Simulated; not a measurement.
# V2Cu2Li2O8, PBE +U: a self-consistent calculation at fixed positions

Program: an electronic-structure code (development build), plane waves with its own PAW datasets. The cell is a known structure type with other elements put in, at an estimated volume. It was generated, and needn't be a real material.

## Input

Lengths are in Å, energies in eV and positions fractional. Keys for the starting density, mixing and convergence are left out.

```yaml
crystal:
  lattice:
    - [0.0, 5.81990301, 0.0]
    - [5.6616337, 0.0, 0.0]
    - [2.83081685, 2.9099515, -4.38245709]
  atoms:
    - { symbol: V, position: [0.625, 0.375, 0.25] }
    - { symbol: V, position: [0.375, 0.625, 0.75] }
    - { symbol: Cu, position: [0.0, 0.0, 0.0] }
    - { symbol: Cu, position: [0.5, 0.0, 0.0] }
    - { symbol: Li, position: [0.0, 0.0, 0.5] }
    - { symbol: Li, position: [0.0, 0.5, 0.5] }
    - { symbol: O, position: [0.25, 0.25, 0.5] }
    - { symbol: O, position: [0.75, 0.25, 0.5] }
    - { symbol: O, position: [0.75, 0.75, 0.5] }
    - { symbol: O, position: [0.25, 0.75, 0.5] }
    - { symbol: O, position: [0.25, 0.25, 0.0] }
    - { symbol: O, position: [0.25, 0.75, 0.0] }
    - { symbol: O, position: [0.75, 0.25, 0.0] }
    - { symbol: O, position: [0.75, 0.75, 0.0] }
kpoints:
  mp_grid: { grid: [4, 4, 4], shift: [0.0, 0.0, 0.5] }
magnetization:
  spin_polarized: true
scf:
  occupations: { method: fermi_dirac, width: 0.0631 }
hamiltonian:
  pseudopotentials: { kind: paw }
  xc: pbe
  hubbard:
    projectors: all-electron-ortho-atomic
    sites:
      - { species: Cu, l: d, u_eff: 6.13 }
      - { species: V, l: d, u_eff: 3.95 }
basis:
  ecutwfc: 420
```

## Result

- Free energy: -24017.8481 eV per cell, -1715.5606 eV per atom (its zero depends on the PAW datasets)
- Energy extrapolated to zero smearing: -24017.8480 eV per cell
- Valence electrons: 118
- k-points at the start of the run: 32 (the crystal's symmetry wasn't imposed)
- Spin: collinear
- Total spin moment of the cell: about 2.0 μB

Electrons near each atom are the smooth valence density's integral over a sphere (radii in Å: V 1.40, Cu 1.40, Li 1.40, O 0.95). The spheres may overlap, only waves up to 11 Å⁻¹ are summed, and the values aren't ionic charges. The spin moments are the program's own, from other spheres that don't overlap.

| Atom | Electrons | Spin moment, μB |
|---|---|---|
| V 1 | 13.58 | 0.01 |
| V 2 | 13.58 | 0.01 |
| Cu 3 | 18.73 | 0.70 |
| Cu 4 | 18.73 | 0.70 |
| Li 5 | 3.46 | 0.00 |
| Li 6 | 3.46 | 0.00 |
| O 7 | 5.65 | 0.02 |
| O 8 | 5.65 | 0.02 |
| O 9 | 5.65 | 0.02 |
| O 10 | 5.65 | 0.02 |
| O 11 | 5.72 | 0.10 |
| O 12 | 5.72 | 0.10 |
| O 13 | 5.72 | 0.10 |
| O 14 | 5.72 | 0.10 |

Long-wave Fourier components of the smooth valence density, as its integral over the cell times exp(-iG·r), in electrons:

| h k l | d, Å | Re | Im |
|---|---|---|---|
| 1 0 0 | 4.848 | -10.0 | 0.00 |
| 1 0 1 | 4.848 | 10.0 | 0.00 |
| 0 1 0 | 4.756 | 18.8 | 0.00 |
| 0 1 1 | 4.756 | 18.8 | 0.00 |
| 0 0 1 | 4.383 | 28.0 | 0.00 |
| 1 1 0 | 2.978 | 16.0 | 0.00 |
| 1 -1 -1 | 2.978 | 16.0 | 0.00 |
| 1 1 2 | 2.978 | -16.0 | 0.00 |
| 1 -1 1 | 2.978 | -16.0 | 0.00 |
| 2 0 1 | 2.910 | 9.04 | 0.00 |
| 0 2 1 | 2.831 | 40.0 | 0.00 |
| 1 0 -1 | 2.611 | -13.8 | 0.00 |
| 1 0 2 | 2.611 | 13.8 | 0.00 |
| 0 1 2 | 2.596 | 37.2 | 0.00 |

This state isn't known to be the ground state.
